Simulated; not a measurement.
# Re2Mn2O8Ni, r2SCAN: a self-consistent calculation at fixed positions

Program: an electronic-structure code (development build), plane waves with its own PAW datasets. The cell is a crystal's, with a point defect. It was generated, and needn't be a real material.

## Input

Lengths are in Å, energies in eV and positions fractional. Keys for the starting density, mixing and convergence are left out.

```yaml
crystal:
  lattice:
    - [5.018941, -0.013078, 0.035054]
    - [-0.015337, 5.779486, 0.102354]
    - [-0.218819, 0.09289, 5.306981]
  atoms:
    - { symbol: Re, position: [0.9782, 0.159906, 0.288712] }
    - { symbol: Re, position: [0.002115, 0.838522, 0.748798] }
    - { symbol: Mn, position: [0.509471, 0.692844, 0.253006] }
    - { symbol: Mn, position: [0.47928, 0.325308, 0.751845] }
    - { symbol: O, position: [0.216619, 0.084629, 0.937149] }
    - { symbol: O, position: [0.793284, 0.107445, 0.552725] }
    - { symbol: O, position: [0.773691, 0.905511, 0.05247] }
    - { symbol: O, position: [0.202642, 0.881546, 0.447307] }
    - { symbol: O, position: [0.27853, 0.365327, 0.379626] }
    - { symbol: O, position: [0.744924, 0.374072, 0.101103] }
    - { symbol: O, position: [0.744031, 0.634035, 0.603485] }
    - { symbol: O, position: [0.262012, 0.618635, 0.892738] }
    - { symbol: Ni, position: [0.98023, 0.694618, 0.295015] }
kpoints:
  mp_grid: { grid: [4, 3, 4], shift: [0.5, 0.5, 0.0] }
magnetization:
  spin_polarized: false
scf:
  occupations: { method: fermi_dirac, width: 0.025 }
  lower_state_search: "off"
hamiltonian:
  pseudopotentials: { kind: paw }
  xc: r2scan
total_charge: -2
basis:
  ecutwfc: 500
```

## Result

- Free energy: -39929.6448 eV per cell, -3071.5111 eV per atom (its zero depends on the PAW datasets)
- Energy extrapolated to zero smearing: -39929.6292 eV per cell
- Valence electrons: 128
- k-points at the start of the run: 24
- Spin: not polarised

Electrons near each atom are the smooth valence density's integral over a sphere (radii in Å: Re 1.40, Mn 1.40, O 0.95, Ni 1.38). The spheres may overlap, only waves up to 11 Å⁻¹ are summed, and the values aren't ionic charges.

| Atom | Electrons |
|---|---|
| Re 1 | 14.59 |
| Re 2 | 14.44 |
| Mn 3 | 14.40 |
| Mn 4 | 14.18 |
| O 5 | 5.70 |
| O 6 | 5.93 |
| O 7 | 5.76 |
| O 8 | 5.91 |
| O 9 | 5.68 |
| O 10 | 5.69 |
| O 11 | 5.76 |
| O 12 | 5.69 |
| Ni 13 | 18.50 |

Long-wave Fourier components of the smooth valence density, as its integral over the cell times exp(-iG·r), in electrons:

| h k l | d, Å | Re | Im |
|---|---|---|---|
| 0 1 0 | 5.777 | -0.86 | 16.5 |
| 0 0 1 | 5.306 | -7.21 | -15.2 |
| 1 0 0 | 5.016 | 16.7 | 2.63 |
| 0 1 1 | 3.978 | 13.4 | 1.49 |
| 0 1 -1 | 3.841 | -12.9 | -6.91 |
| 1 -1 0 | 3.795 | 21.6 | -13.3 |
| 1 1 0 | 3.780 | 17.5 | 14.5 |
| 1 0 -1 | 3.709 | -12.5 | 12.1 |
| 1 0 1 | 3.585 | -1.53 | -14.0 |
| 1 -1 -1 | 3.161 | -20.4 | -3.02 |
| 1 1 -1 | 3.083 | 19.4 | -8.00 |
| 1 1 1 | 3.075 | -19.3 | 3.47 |
| 1 -1 1 | 3.018 | 17.1 | 7.69 |
| 0 2 0 | 2.888 | -26.4 | -6.70 |

This state isn't known to be the ground state.
